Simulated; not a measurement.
# O8Ni2Mn4, PBE +U: a self-consistent calculation at fixed positions

Program: an electronic-structure code (development build), plane waves with its own PAW datasets. The cell is strained, with displaced atoms. It was generated, and needn't be a real material.

## Input

Lengths are in Å, energies in eV and positions fractional. Keys for the starting density, mixing and convergence are left out.

```yaml
crystal:
  lattice:
    - [-0.02317, 4.210106, 4.246151]
    - [4.271282, -0.033572, 4.256553]
    - [4.244283, 4.193511, -0.006574]
  atoms:
    - { symbol: O, position: [0.388335, 0.414063, 0.372206] }
    - { symbol: O, position: [0.422132, 0.872895, 0.865839] }
    - { symbol: O, position: [0.390174, 0.398357, 0.848044] }
    - { symbol: O, position: [0.888323, 0.395799, 0.848942] }
    - { symbol: O, position: [0.846954, 0.382902, 0.403347] }
    - { symbol: O, position: [0.837409, 0.849567, 0.88962] }
    - { symbol: O, position: [0.388024, 0.874201, 0.370026] }
    - { symbol: O, position: [0.869243, 0.868347, 0.400531] }
    - { symbol: Ni, position: [0.974785, 0.026207, 0.980129] }
    - { symbol: Ni, position: [0.239146, 0.25886, 0.234332] }
    - { symbol: Mn, position: [0.639613, 0.604048, 0.598857] }
    - { symbol: Mn, position: [0.144959, 0.586469, 0.628082] }
    - { symbol: Mn, position: [0.611325, 0.634923, 0.116453] }
    - { symbol: Mn, position: [0.608361, 0.117235, 0.629099] }
kpoints:
  mp_grid: { grid: [4, 4, 4], shift: [0.5, 0.0, 0.0] }
magnetization:
  spin_polarized: true
scf:
  occupations: { method: fermi_dirac }
hamiltonian:
  pseudopotentials: { kind: paw }
  xc: pbe
  hubbard:
    projectors: all-electron-ortho-atomic
    sites:
      - { species: Mn, l: d, u_eff: 3.03 }
      - { species: Ni, l: d, u_eff: 6.62 }
basis:
  ecutwfc: 420
```

## Result

- Free energy: -31802.8091 eV per cell, -2271.6292 eV per atom (its zero depends on the PAW datasets)
- Energy extrapolated to zero smearing: -31802.7326 eV per cell
- Valence electrons: 144
- k-points at the start of the run: 32
- Spin: collinear
- Total spin moment of the cell: about 12.0 μB

Electrons near each atom are the smooth valence density's integral over a sphere (radii in Å: O 0.95, Ni 1.38, Mn 1.40). The spheres may overlap, only waves up to 11 Å⁻¹ are summed, and the values aren't ionic charges. The spin moments are the program's own, from other spheres that don't overlap.

| Atom | Electrons | Spin moment, μB |
|---|---|---|
| O 1 | 5.78 | -0.03 |
| O 2 | 5.74 | -0.07 |
| O 3 | 5.76 | -0.02 |
| O 4 | 5.76 | -0.01 |
| O 5 | 5.76 | -0.06 |
| O 6 | 5.72 | -0.07 |
| O 7 | 5.68 | -0.01 |
| O 8 | 5.64 | -0.11 |
| Ni 9 | 17.56 | -1.60 |
| Ni 10 | 17.70 | -1.62 |
| Mn 11 | 15.06 | 3.15 |
| Mn 12 | 14.96 | 3.37 |
| Mn 13 | 15.16 | 3.24 |
| Mn 14 | 14.84 | 3.36 |

Long-wave Fourier components of the smooth valence density, as its integral over the cell times exp(-iG·r), in electrons:

| h k l | d, Å | Re | Im |
|---|---|---|---|
| 0 1 0 | 4.932 | -7.98 | 0.11 |
| 1 0 0 | 4.916 | -6.64 | 6.12 |
| 0 0 1 | 4.890 | -3.40 | 5.63 |
| 1 1 1 | 4.880 | -6.25 | -4.16 |
| 0 1 1 | 4.269 | 7.53 | -0.85 |
| 1 1 0 | 4.255 | -4.29 | -0.93 |
| 1 0 1 | 4.218 | -0.59 | 1.75 |
| 1 -1 0 | 3.018 | 26.6 | 10.1 |
| 1 2 1 | 3.015 | 27.9 | -2.74 |
| 1 0 -1 | 3.012 | 26.9 | -0.78 |
| 0 1 -1 | 3.002 | 26.0 | -0.85 |
| 2 1 1 | 2.990 | 27.3 | 8.11 |
| 1 1 2 | 2.983 | 27.0 | 2.44 |
| 0 2 1 | 2.581 | 14.8 | 26.3 |

This state isn't known to be the ground state.
